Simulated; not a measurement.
# Fe6Ge6In, a composed functional +U: a self-consistent calculation at fixed positions

Program: an electronic-structure code (development build), plane waves with its own PAW datasets. The cell is a known structure type with other elements put in, at an estimated volume. It was generated, and needn't be a real material.

## Input

Lengths are in Å, energies in eV and positions fractional. Keys for the starting density, mixing and convergence are left out.

```yaml
crystal:
  lattice:
    - [2.565841, 4.444166, 0.0]
    - [-2.565841, 4.444166, 0.0]
    - [0.0, 0.0, 8.147697]
  atoms:
    - { symbol: Fe, position: [0.5, 0.5, 0.2496] }
    - { symbol: Fe, position: [0.5, 0.0, 0.2496] }
    - { symbol: Fe, position: [0.0, 0.5, 0.2496] }
    - { symbol: Fe, position: [0.0, 0.5, 0.7504] }
    - { symbol: Fe, position: [0.5, 0.0, 0.7504] }
    - { symbol: Fe, position: [0.5, 0.5, 0.7504] }
    - { symbol: Ge, position: [0.3333, 0.3334, 0.0] }
    - { symbol: Ge, position: [0.6666, 0.6667, 0.0] }
    - { symbol: In, position: [0.0, 0.0, 0.0] }
    - { symbol: Ge, position: [0.0, 0.0, 0.3408] }
    - { symbol: Ge, position: [0.0, 0.0, 0.6592] }
    - { symbol: Ge, position: [0.3333, 0.3334, 0.5] }
    - { symbol: Ge, position: [0.6666, 0.6667, 0.5] }
kpoints:
  mp_grid: { grid: [4, 4, 3], shift: [0.0, 0.0, 0.0] }
magnetization:
  spin_polarized: false
scf:
  occupations: { method: fermi_dirac }
  lower_state_search: "off"
hamiltonian:
  pseudopotentials: { kind: paw }
  xc: { exchange: r2scan, correlation: pbesol }
  hubbard:
    projectors: all-electron-ortho-atomic
    sites: [{ species: Fe, l: d, u_eff: 3.3 }]
basis:
  ecutwfc: 500
```

## Result

- Free energy: -58385.6415 eV per cell, -4491.2032 eV per atom (its zero depends on the PAW datasets)
- Energy extrapolated to zero smearing: -58385.5102 eV per cell
- Valence electrons: 193
- k-points at the start of the run: 14
- Spin: not polarised

Electrons near each atom are the smooth valence density's integral over a sphere (radii in Å: Fe 1.40, Ge 1.40, In 1.40). The spheres may overlap, only waves up to 11 Å⁻¹ are summed, and the values aren't ionic charges.

| Atom | Electrons |
|---|---|
| Fe 1 | 15.98 |
| Fe 2 | 15.99 |
| Fe 3 | 15.99 |
| Fe 4 | 15.99 |
| Fe 5 | 15.99 |
| Fe 6 | 15.98 |
| Ge 7 | 13.19 |
| Ge 8 | 13.19 |
| In 9 | 11.47 |
| Ge 10 | 13.12 |
| Ge 11 | 13.12 |
| Ge 12 | 13.06 |
| Ge 13 | 13.06 |

Eigenvalues of the Hubbard occupation matrices (for one spin):

- Fe 1 3d: 0.27 0.61 0.77 0.92 0.93
- Fe 2 3d: 0.27 0.61 0.77 0.92 0.93
- Fe 3 3d: 0.27 0.61 0.77 0.92 0.93
- Fe 4 3d: 0.27 0.61 0.77 0.92 0.93
- Fe 5 3d: 0.27 0.61 0.77 0.92 0.93
- Fe 6 3d: 0.27 0.61 0.77 0.92 0.93

Long-wave Fourier components of the smooth valence density, as its integral over the cell times exp(-iG·r), in electrons:

| h k l | d, Å | Re | Im |
|---|---|---|---|
| 0 0 1 | 8.148 | -2.14 | 0.00 |
| 0 1 0 | 4.444 | -17.4 | 0.01 |
| 1 0 0 | 4.444 | -17.4 | -0.01 |
| 1 1 0 | 4.444 | -17.4 | 0.00 |
| 0 0 2 | 4.074 | -34.8 | 0.00 |
| 0 1 1 | 3.901 | -2.87 | 0.00 |
| 0 1 -1 | 3.901 | -2.87 | 0.00 |
| 1 0 1 | 3.901 | -2.87 | 0.00 |
| 1 0 -1 | 3.901 | -2.87 | 0.00 |
| 1 1 1 | 3.901 | -2.87 | 0.00 |
| 1 1 -1 | 3.901 | -2.87 | 0.00 |
| 0 1 2 | 3.003 | 3.17 | 0.01 |
| 0 1 -2 | 3.003 | 3.17 | 0.01 |
| 1 0 2 | 3.003 | 3.17 | -0.01 |

A later search on this cell and these settings reached a state 63 meV per atom lower, so the state above isn't the ground state.
